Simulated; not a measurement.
# N4H8MnCl2, PBE: a self-consistent calculation at fixed positions

Program: an electronic-structure code (development build), plane waves with its own PAW datasets. The cell is strained, with displaced atoms. It was generated, and needn't be a real material.

## Input

Lengths are in Å, energies in eV and positions fractional. Keys for the starting density, mixing and convergence are left out.

```yaml
crystal:
  lattice:
    - [4.572381, 3.977209, 0.197531]
    - [4.48969, -3.883471, -0.069483]
    - [1.085888, -0.125971, -3.905876]
  atoms:
    - { symbol: "N", position: [0.250038, 0.85904, 0.625786] }
    - { symbol: "N", position: [0.148689, 0.740791, 0.381497] }
    - { symbol: "N", position: [0.757891, 0.156557, 0.380582] }
    - { symbol: "N", position: [0.849464, 0.245855, 0.614626] }
    - { symbol: H, position: [0.324747, 4.4e-05, 0.481911] }
    - { symbol: H, position: [0.004707, 0.65383, 0.524012] }
    - { symbol: H, position: [0.659888, 0.999059, 0.531969] }
    - { symbol: H, position: [0.987273, 0.323633, 0.477675] }
    - { symbol: Mn, position: [0.001877, 0.008903, 0.988008] }
    - { symbol: Cl, position: [0.276547, 0.275257, 0.002645] }
    - { symbol: Cl, position: [0.730396, 0.702122, 0.976343] }
    - { symbol: H, position: [0.370087, 0.723878, 0.687176] }
    - { symbol: H, position: [0.276306, 0.63078, 0.299984] }
    - { symbol: H, position: [0.632915, 0.284855, 0.287374] }
    - { symbol: H, position: [0.727895, 0.365069, 0.700013] }
kpoints:
  mp_grid: { grid: [3, 3, 5], shift: [0.0, 0.0, 0.0] }
magnetization:
  spin_polarized: false
scf:
  occupations: { method: methfessel_paxton, width: 0.0472 }
  lower_state_search: "off"
hamiltonian:
  pseudopotentials: { kind: paw }
  xc: pbe
basis:
  ecutwfc: 420
```

## Result

- Free energy: -7723.2012 eV per cell, -514.8801 eV per atom (its zero depends on the PAW datasets)
- Energy extrapolated to zero smearing: -7723.1995 eV per cell
- Valence electrons: 57
- k-points at the start of the run: 23
- Spin: not polarised

Electrons near each atom are the smooth valence density's integral over a sphere (radii in Å: N 1.02, H 0.66, Mn 1.40, Cl 1.28). The spheres may overlap, only waves up to 11 Å⁻¹ are summed, and the values aren't ionic charges.

| Atom | Electrons |
|---|---|
| N 1 | 5.32 |
| N 2 | 5.27 |
| N 3 | 5.41 |
| N 4 | 5.59 |
| H 5 | 0.95 |
| H 6 | 0.82 |
| H 7 | 0.73 |
| H 8 | 0.93 |
| Mn 9 | 14.48 |
| Cl 10 | 6.22 |
| Cl 11 | 6.21 |
| H 12 | 0.97 |
| H 13 | 0.98 |
| H 14 | 0.93 |
| H 15 | 0.95 |

Long-wave Fourier components of the smooth valence density, as its integral over the cell times exp(-iG·r), in electrons:

| h k l | d, Å | Re | Im |
|---|---|---|---|
| 1 0 0 | 5.958 | 16.8 | -0.09 |
| 0 1 0 | 5.737 | 15.3 | -1.23 |
| 1 1 0 | 4.380 | 17.2 | -1.64 |
| 1 -1 0 | 3.923 | 5.44 | -0.27 |
| 0 0 1 | 3.914 | 6.41 | 1.59 |
| 0 1 1 | 3.620 | 5.80 | 0.67 |
| 1 0 1 | 3.471 | 6.42 | 0.36 |
| 1 1 1 | 3.379 | 2.68 | -0.70 |
| 1 0 -1 | 3.103 | 6.03 | -0.81 |
| 2 0 0 | 2.979 | -5.69 | 0.37 |
| 0 1 -1 | 2.948 | 5.89 | -1.62 |
| 1 -1 -1 | 2.871 | 25.3 | -1.61 |
| 0 2 0 | 2.868 | -4.72 | -2.33 |
| 2 1 0 | 2.772 | 14.2 | -0.12 |

This state isn't known to be the ground state.
